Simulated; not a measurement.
# Rb2TiF6, PBE: a self-consistent calculation at fixed positions

Program: an electronic-structure code (development build), plane waves with its own PAW datasets. The cell is a known structure type with other elements put in, at an estimated volume. It was generated, and needn't be a real material.

## Input

Lengths are in Å, energies in eV and positions fractional. Keys for the starting density, mixing and convergence are left out.

```yaml
crystal:
  lattice:
    - [2.975997, 5.154575, 0.0]
    - [-2.975997, 5.154575, 0.0]
    - [0.0, 0.0, 4.839614]
  atoms:
    - { symbol: Rb, position: [0.33333, 0.33334, 0.69254] }
    - { symbol: Rb, position: [0.66667, 0.66666, 0.30746] }
    - { symbol: Ti, position: [0.0, 0.0, 0.0] }
    - { symbol: F, position: [0.15549, 0.1555, 0.22237] }
    - { symbol: F, position: [0.68901, 0.15549, 0.22237] }
    - { symbol: F, position: [0.1555, 0.68901, 0.22237] }
    - { symbol: F, position: [0.31099, 0.8445, 0.77763] }
    - { symbol: F, position: [0.8445, 0.84451, 0.77763] }
    - { symbol: F, position: [0.84451, 0.31099, 0.77763] }
kpoints:
  mp_grid: { grid: [4, 4, 4], shift: [0.0, 0.0, 0.5] }
magnetization:
  spin_polarized: false
scf:
  occupations: { method: fermi_dirac }
  lower_state_search: "off"
hamiltonian:
  pseudopotentials: { kind: paw }
  xc: pbe
basis:
  ecutwfc: 420
```

## Result

- Free energy: -13897.1628 eV per cell, -1544.1292 eV per atom (its zero depends on the PAW datasets)
- Energy extrapolated to zero smearing: -13897.1628 eV per cell
- Valence electrons: 72
- k-points at the start of the run: 10
- Spin: not polarised

Electrons near each atom are the smooth valence density's integral over a sphere (radii in Å: Rb 1.40, Ti 1.40, F 0.96). The spheres may overlap, only waves up to 11 Å⁻¹ are summed, and the values aren't ionic charges.

| Atom | Electrons |
|---|---|
| Rb 1 | 7.45 |
| Rb 2 | 7.45 |
| Ti 3 | 11.81 |
| F 4 | 6.70 |
| F 5 | 6.70 |
| F 6 | 6.70 |
| F 7 | 6.70 |
| F 8 | 6.70 |
| F 9 | 6.70 |

Long-wave Fourier components of the smooth valence density, as its integral over the cell times exp(-iG·r), in electrons:

| h k l | d, Å | Re | Im |
|---|---|---|---|
| 0 1 0 | 5.155 | 12.6 | 0.00 |
| 1 0 0 | 5.155 | 12.6 | 0.00 |
| 1 1 0 | 5.155 | 12.6 | 0.00 |
| 0 0 1 | 4.840 | 11.4 | 0.00 |
| 0 1 1 | 3.528 | 10.7 | 0.00 |
| 0 1 -1 | 3.528 | 11.5 | 0.00 |
| 1 0 1 | 3.528 | 10.7 | 0.00 |
| 1 0 -1 | 3.528 | 11.5 | 0.00 |
| 1 1 1 | 3.528 | 11.5 | 0.00 |
| 1 1 -1 | 3.528 | 10.7 | 0.00 |
| 1 2 0 | 2.976 | 4.82 | 0.00 |
| 1 -1 0 | 2.976 | 4.82 | 0.00 |
| 2 1 0 | 2.976 | 4.82 | 0.00 |
| 0 2 0 | 2.577 | -11.8 | 0.00 |

This state isn't known to be the ground state.
